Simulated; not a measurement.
# MoSi2, a composed functional: a self-consistent calculation at fixed positions

Program: an electronic-structure code (development build), plane waves with its own PAW datasets. The cell matches entry 1010282 of the Crystallography Open Database, at 1.000 times its volume per atom.

## Input

Lengths are in Å, energies in eV and positions fractional. Keys for the starting density, mixing and convergence are left out.

```yaml
crystal:
  lattice:
    - [-1.60006715, 1.60006715, 3.93066496]
    - [1.60006715, -1.60006715, 3.93066496]
    - [1.60006715, 1.60006715, -3.93066496]
  atoms:
    - { symbol: Mo, position: [0.0, 0.0, 0.0] }
    - { symbol: Si, position: [0.333, 0.333, 0.0] }
    - { symbol: Si, position: [0.667, 0.667, 0.0] }
kpoints:
  mp_grid: { grid: [6, 6, 8], shift: [0.0, 0.0, 0.0] }
magnetization:
  spin_polarized: false
scf:
  occupations: { method: fermi_dirac }
  lower_state_search: "off"
hamiltonian:
  pseudopotentials: { kind: paw }
  xc:
    exchange: { pbe: { weight: 1.0, kappa: 0.626, mu: 0.1714 } }
    correlation: lda
basis:
  ecutwfc: 420
```

## Result

- Free energy: -6250.0219 eV per cell, -2083.3406 eV per atom (its zero depends on the PAW datasets)
- Energy extrapolated to zero smearing: -6250.0172 eV per cell
- Valence electrons: 22
- k-points at the start of the run: 89
- Spin: not polarised

Electrons near each atom are the smooth valence density's integral over a sphere (radii in Å: Mo 1.40, Si 1.40). The spheres may overlap, only waves up to 11 Å⁻¹ are summed, and the values aren't ionic charges.

| Atom | Electrons |
|---|---|
| Mo 1 | 13.04 |
| Si 2 | 3.81 |
| Si 3 | 3.81 |

Long-wave Fourier components of the smooth valence density, as its integral over the cell times exp(-iG·r), in electrons:

| h k l | d, Å | Re | Im |
|---|---|---|---|
| 1 1 -1 | 3.931 | 7.85 | 0.00 |
| 0 1 0 | 2.964 | 6.64 | 0.00 |
| 0 1 -1 | 2.964 | 6.64 | 0.00 |
| 1 0 0 | 2.964 | 6.64 | 0.00 |
| 1 0 -1 | 2.964 | 6.64 | 0.00 |
| 1 -1 0 | 2.263 | 5.99 | 0.00 |
| 0 0 1 | 2.263 | 5.99 | 0.00 |
| 1 2 -1 | 2.027 | 4.50 | 0.00 |
| 1 2 -2 | 2.027 | 4.50 | 0.00 |
| 2 1 -1 | 2.027 | 4.50 | 0.00 |
| 2 1 -2 | 2.027 | 4.50 | 0.00 |
| 2 2 -2 | 1.965 | 4.03 | 0.00 |
| 0 2 -1 | 1.961 | 4.15 | 0.00 |
| 1 1 0 | 1.961 | 4.15 | 0.00 |

This state isn't known to be the ground state.
